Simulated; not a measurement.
# Ga2Mo10Ge4, r2SCAN: a self-consistent calculation at fixed positions

Program: an electronic-structure code (development build), plane waves with its own PAW datasets. The cell is a known structure type with other elements put in, then strained and with its atoms displaced. It was generated, and needn't be a real material.

## Input

Lengths are in Å, energies in eV and positions fractional. Keys for the starting density, mixing and convergence are left out.

```yaml
crystal:
  lattice:
    - [-0.129332, 6.466484, -0.050991]
    - [6.220812, -0.129332, -0.284375]
    - [3.30661, 3.215353, -6.039718]
  atoms:
    - { symbol: Ga, position: [0.246829, 0.255602, 0.502482] }
    - { symbol: Ga, position: [0.747425, 0.748113, 0.502441] }
    - { symbol: Mo, position: [0.812014, 0.31613, 0.701997] }
    - { symbol: Mo, position: [0.302635, 0.481892, 0.711676] }
    - { symbol: Mo, position: [0.485795, 0.983095, 0.715995] }
    - { symbol: Mo, position: [0.982336, 0.802842, 0.717234] }
    - { symbol: Mo, position: [0.688511, 0.515801, 0.286293] }
    - { symbol: Mo, position: [0.200526, 0.700179, 0.283586] }
    - { symbol: Mo, position: [0.014456, 0.190588, 0.293327] }
    - { symbol: Mo, position: [0.524672, 0.020907, 0.282193] }
    - { symbol: Mo, position: [3.1e-05, 0.001047, 0.00143] }
    - { symbol: Mo, position: [0.497827, 0.495293, 0.004038] }
    - { symbol: Ge, position: [0.866599, 0.375465, 0.004385] }
    - { symbol: Ge, position: [0.368935, 0.123683, 0.99886] }
    - { symbol: Ge, position: [0.125532, 0.627472, 0.997991] }
    - { symbol: Ge, position: [0.618604, 0.88187, 0.00075] }
kpoints:
  mp_grid: { grid: [3, 4, 3], shift: [0.0, 0.5, 0.0] }
magnetization:
  spin_polarized: false
scf:
  occupations: { method: fermi_dirac }
  lower_state_search: "off"
hamiltonian:
  pseudopotentials: { kind: paw }
  xc: r2scan
basis:
  ecutwfc: 500
```

## Result

- Free energy: -74463.8954 eV per cell, -4653.9935 eV per atom (its zero depends on the PAW datasets)
- Energy extrapolated to zero smearing: -74463.6832 eV per cell
- Valence electrons: 222
- k-points at the start of the run: 18
- Spin: not polarised

Electrons near each atom are the smooth valence density's integral over a sphere (radii in Å: Ga 1.40, Mo 1.40, Ge 1.40). The spheres may overlap, only waves up to 11 Å⁻¹ are summed, and the values aren't ionic charges.

| Atom | Electrons |
|---|---|
| Ga 1 | 12.58 |
| Ga 2 | 12.57 |
| Mo 3 | 12.81 |
| Mo 4 | 12.79 |
| Mo 5 | 12.80 |
| Mo 6 | 12.84 |
| Mo 7 | 12.79 |
| Mo 8 | 12.89 |
| Mo 9 | 12.80 |
| Mo 10 | 12.81 |
| Mo 11 | 13.02 |
| Mo 12 | 12.98 |
| Ge 13 | 14.27 |
| Ge 14 | 14.24 |
| Ge 15 | 14.17 |
| Ge 16 | 14.21 |

Long-wave Fourier components of the smooth valence density, as its integral over the cell times exp(-iG·r), in electrons:

| h k l | d, Å | Re | Im |
|---|---|---|---|
| 0 0 1 | 5.853 | 28.2 | -0.36 |
| 1 0 1 | 5.702 | -0.41 | 0.26 |
| 0 1 1 | 5.695 | 1.19 | 0.07 |
| 1 0 0 | 5.613 | -0.58 | 0.03 |
| 0 1 0 | 5.284 | -0.24 | -0.42 |
| 1 -1 0 | 4.570 | -4.60 | -0.01 |
| 1 1 1 | 4.382 | -3.77 | -2.31 |
| 1 -1 -1 | 3.699 | -19.4 | -2.09 |
| 1 1 2 | 3.644 | -18.5 | -0.79 |
| 1 -1 1 | 3.512 | -18.4 | -2.12 |
| 0 1 2 | 3.446 | -1.21 | 0.22 |
| 1 1 0 | 3.386 | -17.1 | -0.37 |
| 1 0 2 | 3.368 | 1.67 | 0.29 |
| 1 0 -1 | 3.313 | -1.91 | -2.04 |

This state isn't known to be the ground state.
